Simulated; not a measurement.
# F6Cr2Rb2, r2SCAN: a self-consistent calculation at fixed positions

Program: an electronic-structure code (development build), plane waves with its own PAW datasets. The cell is a known structure type with other elements put in, at an estimated volume. It was generated, and needn't be a real material.

## Input

Lengths are in Å, energies in eV and positions fractional. Keys for the starting density, mixing and convergence are left out.

```yaml
crystal:
  lattice:
    - [-0.388384, 6.028676, 0.0]
    - [2.821865, 3.014338, 4.439102]
    - [2.821865, 3.014338, -4.439102]
  atoms:
    - { symbol: F, position: [0.963, 0.239, 0.239] }
    - { symbol: F, position: [0.037, 0.761, 0.761] }
    - { symbol: F, position: [0.5, 0.2305, 0.7695] }
    - { symbol: F, position: [0.5, 0.7695, 0.2305] }
    - { symbol: F, position: [0.442, 0.278, 0.278] }
    - { symbol: F, position: [0.558, 0.722, 0.722] }
    - { symbol: Cr, position: [0.5, 0.5, 0.5] }
    - { symbol: Rb, position: [0.0, 0.2516, 0.7484] }
    - { symbol: Rb, position: [0.0, 0.7484, 0.2516] }
    - { symbol: Cr, position: [0.5, 0.0, 0.0] }
kpoints:
  mp_grid: { grid: [4, 4, 4], shift: [0.0, 0.5, 0.5] }
magnetization:
  spin_polarized: false
scf:
  occupations: { method: fermi_dirac }
  lower_state_search: "off"
hamiltonian:
  pseudopotentials: { kind: paw }
  xc: r2scan
basis:
  ecutwfc: 500
```

## Result

- Free energy: -18184.6810 eV per cell, -1818.4681 eV per atom (its zero depends on the PAW datasets)
- Energy extrapolated to zero smearing: -18184.4247 eV per cell
- Valence electrons: 88
- k-points at the start of the run: 22
- Spin: not polarised

Electrons near each atom are the smooth valence density's integral over a sphere (radii in Å: F 0.96, Cr 1.40, Rb 1.40). The spheres may overlap, only waves up to 11 Å⁻¹ are summed, and the values aren't ionic charges.

| Atom | Electrons |
|---|---|
| F 1 | 6.72 |
| F 2 | 6.72 |
| F 3 | 6.71 |
| F 4 | 6.71 |
| F 5 | 6.73 |
| F 6 | 6.73 |
| Cr 7 | 13.07 |
| Rb 8 | 7.46 |
| Rb 9 | 7.46 |
| Cr 10 | 13.11 |

Long-wave Fourier components of the smooth valence density, as the integral over the cell of the density times exp(-iG·r), in electrons:

| h k l | d, Å | Re | Im |
|---|---|---|---|
| 1 0 1 | 4.987 | -0.28 | 0.00 |
| 1 1 0 | 4.987 | -0.28 | 0.00 |
| 0 0 1 | 4.982 | 0.09 | 0.00 |
| 0 1 0 | 4.982 | 0.09 | 0.00 |
| 0 1 -1 | 4.439 | 23.5 | 0.00 |
| 1 0 0 | 4.404 | -22.5 | 0.00 |
| 1 1 1 | 4.129 | -22.0 | 0.00 |
| 1 1 -1 | 3.126 | -16.5 | 0.00 |
| 1 -1 1 | 3.126 | -16.5 | 0.00 |
| 1 0 2 | 3.023 | -15.7 | 0.00 |
| 1 2 0 | 3.023 | -15.7 | 0.00 |
| 2 1 1 | 3.014 | 18.8 | 0.00 |
| 0 1 1 | 3.010 | 16.8 | 0.00 |
| 1 2 -1 | 2.657 | 5.05 | 0.00 |

This state isn't known to be the ground state. Spin polarisation was switched off, and a magnetic state may lie much lower.
